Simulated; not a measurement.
# SiCBr6, revPBE: a self-consistent calculation at fixed positions

Program: an electronic-structure code (development build), plane waves with its own PAW datasets. The system is an isolated atom, molecule or cluster in a periodic box.

## Input

Lengths are in Å, energies in eV and positions fractional. Keys for the starting density, mixing and convergence are left out.

```yaml
crystal:
  lattice:
    - [13.688171, 0.0, 0.0]
    - [0.0, 13.355557, 0.0]
    - [0.0, 0.0, 13.491547]
  atoms:
    - { symbol: Si, position: [0.471867947, 0.511003006, 0.46625991] }
    - { symbol: C, position: [0.558361373, 0.459091208, 0.557214868] }
    - { symbol: Br, position: [0.517358151, 0.679426005, 0.428737875] }
    - { symbol: Br, position: [0.312784242, 0.515694443, 0.524886008] }
    - { symbol: Br, position: [0.477873714, 0.420202528, 0.317342733] }
    - { symbol: Br, position: [0.514009427, 0.320573995, 0.59160808] }
    - { symbol: Br, position: [0.551780567, 0.535619485, 0.682657267] }
    - { symbol: Br, position: [0.687215758, 0.458626847, 0.510565273] }
kpoints:
  mp_grid: { grid: [1, 1, 1], shift: [0.0, 0.0, 0.0] }
magnetization:
  spin_polarized: false
scf:
  occupations: { method: gaussian, width: 0.0439 }
  lower_state_search: "off"
hamiltonian:
  pseudopotentials: { kind: paw }
  xc: revpbe
basis:
  ecutwfc: 420
```

## Result

- Free energy: -17618.4414 eV per cell, -2202.3052 eV per atom (its zero depends on the PAW datasets)
- Energy extrapolated to zero smearing: -17618.4414 eV per cell
- Valence electrons: 50
- k-points at the start of the run: 1
- Spin: not polarised

Electrons near each atom are the smooth valence density's integral over a sphere (radii in Å: Si 1.40, C 1.06, Br 1.40). The spheres may overlap, only waves up to 11 Å⁻¹ are summed, and the values aren't ionic charges.

| Atom | Electrons |
|---|---|
| Si 1 | 3.64 |
| C 2 | 3.97 |
| Br 3 | 6.03 |
| Br 4 | 6.06 |
| Br 5 | 6.04 |
| Br 6 | 6.11 |
| Br 7 | 6.12 |
| Br 8 | 6.23 |

Long-wave Fourier components of the smooth valence density, as its integral over the cell times exp(-iG·r), in electrons:

| h k l | d, Å | Re | Im |
|---|---|---|---|
| 1 0 0 | 13.688 | -38.8 | 3.21 |
| 0 0 1 | 13.492 | -37.6 | 2.75 |
| 0 1 0 | 13.356 | -38.6 | -3.47 |
| 1 0 1 | 9.609 | 24.9 | -3.71 |
| 1 0 -1 | 9.609 | 30.4 | -0.78 |
| 1 1 0 | 9.559 | 30.0 | 0.50 |
| 1 -1 0 | 9.559 | 27.0 | -4.93 |
| 0 1 1 | 9.492 | 30.7 | -0.85 |
| 0 1 -1 | 9.492 | 26.8 | 4.73 |
| 1 1 1 | 7.800 | -21.1 | 2.51 |
| 1 1 -1 | 7.800 | -22.2 | -2.24 |
| 1 -1 1 | 7.800 | -13.6 | 3.42 |
| 1 -1 -1 | 7.800 | -22.3 | 1.88 |
| 2 0 0 | 6.844 | 18.9 | -5.52 |

This state isn't known to be the ground state.
